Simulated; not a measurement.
# O10Sr2CsTa3, LDA: a self-consistent calculation at fixed positions

Program: an electronic-structure code (development build), plane waves with its own PAW datasets. The cell is strained, with displaced atoms. It was generated, and needn't be a real material.

## Input

Lengths are in Å, energies in eV and positions fractional. Keys for the starting density, mixing and convergence are left out.

```yaml
crystal:
  lattice:
    - [3.9693622, -0.00011627, 0.00021581]
    - [-0.00011627, 3.96700897, 0.00149525]
    - [0.00085992, 0.00595794, 15.80859691]
  atoms:
    - { symbol: O, position: [0.97974994, 0.48414002, 0.26134256] }
    - { symbol: O, position: [0.52580183, 0.99069837, 0.25804644] }
    - { symbol: O, position: [0.04359697, 0.47331106, 0.74839389] }
    - { symbol: O, position: [0.49998402, 0.98573837, 0.73911353] }
    - { symbol: Sr, position: [0.47625118, 0.54408535, 0.15346987] }
    - { symbol: Sr, position: [0.5127492, 0.48899208, 0.8598688] }
    - { symbol: O, position: [0.99425447, 0.99037058, 0.39539029] }
    - { symbol: O, position: [0.01282435, 0.98705656, 0.61374946] }
    - { symbol: Cs, position: [0.48765247, 0.45316476, 0.49762924] }
    - { symbol: Ta, position: [0.98683927, 0.02546018, 0.28135186] }
    - { symbol: Ta, position: [0.97081871, 0.01782917, 0.71874409] }
    - { symbol: O, position: [0.0204332, 0.98901497, 0.13297021] }
    - { symbol: O, position: [0.99175385, 0.97832189, 0.87846147] }
    - { symbol: O, position: [0.97149902, 0.52152716, 0.00749975] }
    - { symbol: O, position: [0.49307258, 0.00344467, 0.99921013] }
    - { symbol: Ta, position: [0.01604065, 0.97138273, 0.99954406] }
kpoints:
  mp_grid: { grid: [5, 5, 2], shift: [0.0, 0.5, 0.5] }
magnetization:
  spin_polarized: false
scf:
  occupations: { method: fermi_dirac }
  lower_state_search: "off"
hamiltonian:
  pseudopotentials: { kind: paw }
  xc: lda
basis:
  ecutwfc: 420
```

## Result

- Free energy: -47015.0627 eV per cell, -2938.4414 eV per atom (its zero depends on the PAW datasets)
- Energy extrapolated to zero smearing: -47015.0627 eV per cell
- Valence electrons: 128
- k-points at the start of the run: 25
- Spin: not polarised

Electrons near each atom are the smooth valence density's integral over a sphere (radii in Å: O 0.95, Sr 1.40, Cs 1.40, Ta 1.40). The spheres may overlap, only waves up to 11 Å⁻¹ are summed, and the values aren't ionic charges.

| Atom | Electrons |
|---|---|
| O 1 | 5.79 |
| O 2 | 5.78 |
| O 3 | 5.74 |
| O 4 | 5.75 |
| Sr 5 | 8.08 |
| Sr 6 | 8.02 |
| O 7 | 5.67 |
| O 8 | 5.83 |
| Cs 9 | 6.66 |
| Ta 10 | 12.21 |
| Ta 11 | 12.50 |
| O 12 | 5.64 |
| O 13 | 5.69 |
| O 14 | 5.80 |
| O 15 | 5.77 |
| Ta 16 | 12.21 |

Long-wave Fourier components of the smooth valence density, as the integral over the cell of the density times exp(-iG·r), in electrons:

| h k l | d, Å | Re | Im |
|---|---|---|---|
| 0 0 1 | 15.809 | 20.4 | -0.87 |
| 0 0 2 | 7.904 | -16.5 | 0.58 |
| 0 0 3 | 5.269 | 12.6 | 1.07 |
| 1 0 0 | 3.969 | 28.5 | 0.77 |
| 0 1 0 | 3.967 | 29.1 | 0.92 |
| 0 0 4 | 3.952 | 24.9 | 3.00 |
| 1 0 1 | 3.850 | 2.27 | -0.83 |
| 1 0 -1 | 3.850 | 0.81 | -0.33 |
| 0 1 1 | 3.848 | 2.31 | 5.11 |
| 0 1 -1 | 3.847 | -0.06 | 4.14 |
| 1 0 2 | 3.547 | -8.10 | -2.21 |
| 1 0 -2 | 3.547 | -3.07 | -2.07 |
| 0 1 2 | 3.547 | -3.69 | 2.11 |
| 0 1 -2 | 3.545 | -7.48 | 3.90 |

This state isn't known to be the ground state.
